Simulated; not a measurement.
# O6La2Mo, r2SCAN: a self-consistent calculation at fixed positions

Program: an electronic-structure code (development build), plane waves with its own PAW datasets. The cell is a slab in vacuum. It was generated, and needn't be a real material.

## Input

Lengths are in Å, energies in eV and positions fractional. Keys for the starting density, mixing and convergence are left out.

```yaml
crystal:
  lattice:
    - [8.510159, 0.0, 0.0]
    - [-0.984222, -3.972438, 0.0]
    - [0.0, 0.0, 19.58587968]
  atoms:
    - { symbol: O, position: [0.144588, 0.327128, 0.43476941] }
    - { symbol: O, position: [0.915573, 0.701394, 0.46163357] }
    - { symbol: O, position: [0.204684, 0.854928, 0.53714528] }
    - { symbol: O, position: [0.97638, 0.232376, 0.56065079] }
    - { symbol: O, position: [0.589373, 0.786669, 0.54620806] }
    - { symbol: O, position: [0.522693, 0.261431, 0.45149705] }
    - { symbol: La, position: [0.452203, 0.206661, 0.56601388] }
    - { symbol: La, position: [0.68071, 0.853909, 0.43398612] }
    - { symbol: Mo, position: [0.062908, 0.533761, 0.50218777] }
kpoints:
  mp_grid: { grid: [2, 5, 1], shift: [0.0, 0.5, 0.0] }
magnetization:
  spin_polarized: false
scf:
  occupations: { method: fermi_dirac }
  lower_state_search: "off"
hamiltonian:
  pseudopotentials: { kind: paw }
  xc: r2scan
efield:
  axis: 3
  dipole_correction: true
  amplitude: 0.234
basis:
  ecutwfc: 500
```

## Result

- Free energy: -20915.7200 eV per cell, -2323.9689 eV per atom (its zero depends on the PAW datasets)
- Energy extrapolated to zero smearing: -20915.7200 eV per cell
- Valence electrons: 72
- k-points at the start of the run: 6
- Spin: not polarised

Electrons near each atom are the smooth valence density's integral over a sphere (radii in Å: O 0.95, La 1.40, Mo 1.40). The spheres may overlap, only waves up to 11 Å⁻¹ are summed, and the values aren't ionic charges.

| Atom | Electrons |
|---|---|
| O 1 | 5.66 |
| O 2 | 5.83 |
| O 3 | 5.89 |
| O 4 | 5.76 |
| O 5 | 5.67 |
| O 6 | 5.63 |
| La 7 | 8.24 |
| La 8 | 8.21 |
| Mo 9 | 14.78 |

Long-wave Fourier components of the smooth valence density, as its integral over the cell times exp(-iG·r), in electrons:

| h k l | d, Å | Re | Im |
|---|---|---|---|
| 0 0 1 | 19.586 | -67.5 | -0.17 |
| 0 0 2 | 9.793 | 55.0 | 0.21 |
| 1 0 0 | 8.260 | 4.45 | -1.80 |
| 1 0 1 | 7.611 | -1.76 | 0.59 |
| 1 0 -1 | 7.611 | -8.26 | 3.44 |
| 0 0 3 | 6.529 | -37.8 | -0.05 |
| 1 0 2 | 6.314 | 0.71 | -0.13 |
| 1 0 -2 | 6.314 | 12.2 | -5.03 |
| 1 0 3 | 5.122 | -1.10 | 0.40 |
| 1 0 -3 | 5.122 | -15.2 | 6.09 |
| 0 0 4 | 4.896 | 19.7 | -0.31 |
| 1 0 4 | 4.212 | 2.25 | -1.12 |
| 1 0 -4 | 4.212 | 16.5 | -6.36 |
| 2 0 0 | 4.130 | 17.3 | -16.3 |

This state isn't known to be the ground state.
